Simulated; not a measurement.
# Sn4Ir2, a composed functional: a self-consistent calculation at fixed positions

Program: an electronic-structure code (development build), plane waves with its own PAW datasets. The cell is a known structure type with other elements put in, at an estimated volume. It was generated, and needn't be a real material.

## Input

Lengths are in Å, energies in eV and positions fractional. Keys for the starting density, mixing and convergence are left out.

```yaml
crystal:
  lattice:
    - [-3.19972978, 3.19972978, 2.82334984]
    - [3.19972978, -3.19972978, 2.82334984]
    - [3.19972978, 3.19972978, -2.82334984]
  atoms:
    - { symbol: Sn, position: [0.6605, 0.1605, 0.821] }
    - { symbol: Sn, position: [0.1605, 0.3395, 0.5] }
    - { symbol: Sn, position: [0.3395, 0.8395, 0.179] }
    - { symbol: Sn, position: [0.8395, 0.6605, 0.5] }
    - { symbol: Ir, position: [0.25, 0.25, 0.0] }
    - { symbol: Ir, position: [0.75, 0.75, 0.0] }
kpoints:
  mp_grid: { grid: [4, 4, 4], shift: [0.0, 0.0, 0.0] }
magnetization:
  spin_polarized: false
scf:
  occupations: { method: fermi_dirac }
  lower_state_search: "off"
hamiltonian:
  pseudopotentials: { kind: paw }
  xc: { exchange: { pbe: 0.45, b88: 0.55 }, correlation: pbesol }
basis:
  ecutwfc: 420
```

## Result

- Free energy: -48124.2714 eV per cell, -8020.7119 eV per atom (its zero depends on the PAW datasets)
- Energy extrapolated to zero smearing: -48124.2352 eV per cell
- Valence electrons: 90
- k-points at the start of the run: 13
- Spin: not polarised

Electrons near each atom are the smooth valence density's integral over a sphere (radii in Å: Sn 1.40, Ir 1.40). The spheres may overlap, only waves up to 11 Å⁻¹ are summed, and the values aren't ionic charges.

| Atom | Electrons |
|---|---|
| Sn 1 | 12.38 |
| Sn 2 | 12.38 |
| Sn 3 | 12.38 |
| Sn 4 | 12.38 |
| Ir 5 | 16.14 |
| Ir 6 | 16.14 |

Long-wave Fourier components of the smooth valence density, as the integral over the cell of the density times exp(-iG·r), in electrons:

| h k l | d, Å | Re | Im |
|---|---|---|---|
| 0 0 1 | 4.525 | 14.5 | 0.00 |
| 1 -1 0 | 4.525 | 14.5 | 0.00 |
| 1 -1 1 | 3.200 | 6.49 | 0.00 |
| 1 -1 -1 | 3.200 | 6.49 | 0.00 |
| 1 1 -1 | 2.823 | 12.0 | 0.00 |
| 0 1 -2 | 2.553 | -21.4 | 0.00 |
| 1 0 1 | 2.553 | -21.4 | 0.00 |
| 1 0 -2 | 2.553 | 21.4 | 0.00 |
| 1 -2 1 | 2.553 | 21.4 | 0.00 |
| 2 -1 0 | 2.553 | 21.4 | 0.00 |
| 0 1 1 | 2.553 | 21.4 | 0.00 |
| 1 -2 0 | 2.553 | -21.4 | 0.00 |
| 2 -1 -1 | 2.553 | -21.4 | 0.00 |
| 1 1 0 | 2.395 | -22.8 | 0.00 |

This state isn't known to be the ground state.
